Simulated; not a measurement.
# I2Sr4N2, a composed functional: a self-consistent calculation at fixed positions

Program: an electronic-structure code (development build), plane waves with its own PAW datasets. The cell is strained, with displaced atoms. It was generated, and needn't be a real material.

## Input

Lengths are in Å, energies in eV and positions fractional. Keys for the starting density, mixing and convergence are left out.

```yaml
crystal:
  lattice:
    - [6.136406, 3.685436, 0.000457]
    - [-1.962502, 3.541734, 0.043744]
    - [2.003937, 1.30143, 7.464]
  atoms:
    - { symbol: I, position: [0.012882, 0.022814, 0.987773] }
    - { symbol: I, position: [0.517768, 0.46896, 0.981596] }
    - { symbol: Sr, position: [0.297947, 0.483345, 0.66801] }
    - { symbol: Sr, position: [0.745794, 0.970165, 0.666184] }
    - { symbol: Sr, position: [0.251697, 0.967649, 0.309793] }
    - { symbol: Sr, position: [0.720534, 0.471772, 0.322851] }
    - { symbol: "N", position: [0.00833, 0.466372, 0.500965] }
    - { symbol: "N", position: [0.478709, 0.996997, 0.509349] }
kpoints:
  mp_grid: { grid: [3, 5, 3], shift: [0.0, 0.5, 0.0] }
magnetization:
  spin_polarized: false
scf:
  occupations: { method: fermi_dirac }
  lower_state_search: "off"
hamiltonian:
  pseudopotentials: { kind: paw }
  xc: { exchange: rpbe, correlation: pbe }
basis:
  ecutwfc: 420
```

## Result

- Free energy: -30026.5571 eV per cell, -3753.3196 eV per atom (its zero depends on the PAW datasets)
- Energy extrapolated to zero smearing: -30026.5567 eV per cell
- Valence electrons: 84
- k-points at the start of the run: 23
- Spin: not polarised

Electrons near each atom are the smooth valence density's integral over a sphere (radii in Å: I 1.40, Sr 1.40, N 1.02). The spheres may overlap, only waves up to 11 Å⁻¹ are summed, and the values aren't ionic charges.

| Atom | Electrons |
|---|---|
| I 1 | 15.20 |
| I 2 | 15.23 |
| Sr 3 | 8.16 |
| Sr 4 | 8.11 |
| Sr 5 | 8.09 |
| Sr 6 | 8.08 |
| N 7 | 4.55 |
| N 8 | 4.70 |

Long-wave Fourier components of the smooth valence density, as its integral over the cell times exp(-iG·r), in electrons:

| h k l | d, Å | Re | Im |
|---|---|---|---|
| 0 0 1 | 7.463 | 5.47 | 2.55 |
| 1 0 0 | 6.815 | -4.05 | -0.27 |
| 1 0 1 | 6.027 | 1.27 | -1.09 |
| 1 0 -1 | 4.409 | 2.30 | 2.04 |
| 0 1 0 | 4.046 | 0.14 | -4.41 |
| 1 0 2 | 3.795 | 1.41 | 0.61 |
| 0 0 2 | 3.731 | 18.3 | 2.56 |
| 0 1 1 | 3.590 | 0.57 | -3.83 |
| 2 0 1 | 3.532 | 20.0 | -2.20 |
| 0 1 -1 | 3.524 | 0.24 | -2.81 |
| 1 1 0 | 3.520 | 17.5 | -2.62 |
| 1 -1 0 | 3.439 | 16.1 | -2.50 |
| 1 1 1 | 3.425 | 10.4 | -2.28 |
| 2 0 0 | 3.408 | 9.78 | -2.73 |

This state isn't known to be the ground state.
